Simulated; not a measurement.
# Re2Rh6, PBE: a self-consistent calculation at fixed positions

Program: an electronic-structure code (development build), plane waves with its own PAW datasets. The cell is a known structure type with other elements put in, at an estimated volume. It was generated, and needn't be a real material.

## Input

Lengths are in Å, energies in eV and positions fractional. Keys for the starting density, mixing and convergence are left out.

```yaml
crystal:
  lattice:
    - [5.436206, 0.0, 0.0]
    - [-2.718103, 4.707896, 0.0]
    - [0.0, 0.0, 4.336603]
  atoms:
    - { symbol: Re, position: [0.3333, 0.6667, 0.25] }
    - { symbol: Re, position: [0.6666, 0.3333, 0.75] }
    - { symbol: Rh, position: [0.833, 0.666, 0.25] }
    - { symbol: Rh, position: [0.167, 0.833, 0.75] }
    - { symbol: Rh, position: [0.334, 0.167, 0.25] }
    - { symbol: Rh, position: [0.167, 0.334, 0.75] }
    - { symbol: Rh, position: [0.833, 0.167, 0.25] }
    - { symbol: Rh, position: [0.666, 0.833, 0.75] }
kpoints:
  mp_grid: { grid: [4, 4, 4], shift: [0.0, 0.0, 0.0] }
magnetization:
  spin_polarized: false
scf:
  occupations: { method: fermi_dirac, width: 0.0846 }
  lower_state_search: "off"
hamiltonian:
  pseudopotentials: { kind: paw }
  xc: pbe
basis:
  ecutwfc: 420
```

## Result

- Free energy: -60154.3959 eV per cell, -7519.2995 eV per atom (its zero depends on the PAW datasets)
- Energy extrapolated to zero smearing: -60154.3102 eV per cell
- Valence electrons: 132
- k-points at the start of the run: 21
- Spin: not polarised

Electrons near each atom are the smooth valence density's integral over a sphere (radii in Å: Re 1.40, Rh 1.40). The spheres may overlap, only waves up to 11 Å⁻¹ are summed, and the values aren't ionic charges.

| Atom | Electrons |
|---|---|
| Re 1 | 13.71 |
| Re 2 | 13.71 |
| Rh 3 | 16.57 |
| Rh 4 | 16.57 |
| Rh 5 | 16.57 |
| Rh 6 | 16.57 |
| Rh 7 | 16.57 |
| Rh 8 | 16.57 |

Long-wave Fourier components of the smooth valence density, as its integral over the cell times exp(-iG·r), in electrons:

| h k l | d, Å | Re | Im |
|---|---|---|---|
| 0 1 0 | 4.708 | 2.19 | 0.00 |
| 1 0 0 | 4.708 | 2.19 | 0.00 |
| 1 -1 0 | 4.708 | 2.19 | 0.00 |
| 0 1 1 | 3.190 | -4.48 | 0.00 |
| 0 1 -1 | 3.190 | 4.48 | 0.00 |
| 1 0 1 | 3.190 | 4.48 | 0.00 |
| 1 0 -1 | 3.190 | -4.48 | 0.00 |
| 1 -1 1 | 3.190 | -4.48 | 0.00 |
| 1 -1 -1 | 3.190 | 4.48 | 0.00 |
| 1 1 0 | 2.718 | -4.97 | 0.00 |
| 1 -2 0 | 2.718 | -4.97 | 0.00 |
| 2 -1 0 | 2.718 | -4.97 | 0.01 |
| 0 2 0 | 2.354 | -30.9 | 0.00 |
| 2 0 0 | 2.354 | -30.9 | 0.00 |

This state isn't known to be the ground state.
